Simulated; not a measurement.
# VBaO3, CAM-B3LYP: a self-consistent calculation at fixed positions

Program: an electronic-structure code (development build), plane waves with its own PAW datasets. The cell is a known structure type with other elements put in, at an estimated volume. It was generated, and needn't be a real material.

## Input

Lengths are in Å, energies in eV and positions fractional. Keys for the starting density, mixing and convergence are left out.

```yaml
crystal:
  lattice:
    - [4.140293, 0.0, 0.0]
    - [0.0, 4.140293, 0.0]
    - [0.0, 0.0, 4.140293]
  atoms:
    - { symbol: V, position: [0.0, 0.0, 0.0], spin: 2.0 }
    - { symbol: Ba, position: [0.5, 0.5, 0.5], spin: 0.0 }
    - { symbol: O, position: [0.5, 0.0, 0.0], spin: 0.0 }
    - { symbol: O, position: [0.0, 0.5, 0.0], spin: 0.0 }
    - { symbol: O, position: [0.0, 0.0, 0.5], spin: 0.0 }
kpoints:
  mp_grid: { grid: [4, 4, 4], shift: [0, 0, 0] }
magnetization:
  spin_polarized: true
scf:
  occupations: { method: fermi_dirac }
hamiltonian:
  pseudopotentials: { kind: paw }
  xc: cam_b3lyp
basis:
  ecutwfc: 420
```

## Result

- Free energy: -10604.4782 eV per cell, -2120.8956 eV per atom (its zero depends on the PAW datasets)
- Energy extrapolated to zero smearing: -10604.4782 eV per cell
- Valence electrons: 41
- k-points at the start of the run: 10
- Spin: collinear
- Total spin moment of the cell: about 1.0 μB

Electrons near each atom are the smooth valence density's integral over a sphere (radii in Å: V 1.40, Ba 1.40, O 0.95). The spheres may overlap, only waves up to 11 Å⁻¹ are summed, and the values aren't ionic charges. The spin moments are the program's own, from other spheres that don't overlap.

| Atom | Electrons | Spin moment, μB |
|---|---|---|
| V 1 | 12.17 | 0.88 |
| Ba 2 | 7.34 | 0.00 |
| O 3 | 5.67 | -0.01 |
| O 4 | 5.67 | -0.01 |
| O 5 | 5.67 | -0.01 |

Long-wave Fourier components of the smooth valence density, as its integral over the cell times exp(-iG·r), in electrons:

| h k l | d, Å | Re | Im |
|---|---|---|---|
| 0 0 1 | 4.140 | 9.52 | 0.00 |
| 0 1 0 | 4.140 | 9.52 | 0.00 |
| 1 0 0 | 4.140 | 9.52 | 0.00 |
| 0 1 1 | 2.928 | 6.73 | 0.00 |
| 0 1 -1 | 2.928 | 6.63 | 0.00 |
| 1 0 1 | 2.928 | 6.63 | 0.00 |
| 1 0 -1 | 2.928 | 6.73 | 0.00 |
| 1 1 0 | 2.928 | 6.73 | 0.00 |
| 1 -1 0 | 2.928 | 6.63 | 0.00 |
| 1 1 1 | 2.390 | -6.57 | 0.00 |
| 1 1 -1 | 2.390 | -6.57 | 0.00 |
| 1 -1 1 | 2.390 | -6.67 | 0.00 |
| 1 -1 -1 | 2.390 | -6.57 | 0.00 |
| 0 0 2 | 2.070 | 16.5 | 0.00 |

This state isn't known to be the ground state. A hybrid can settle in a wrong state on a partly filled d or f shell, so these values are doubtful.
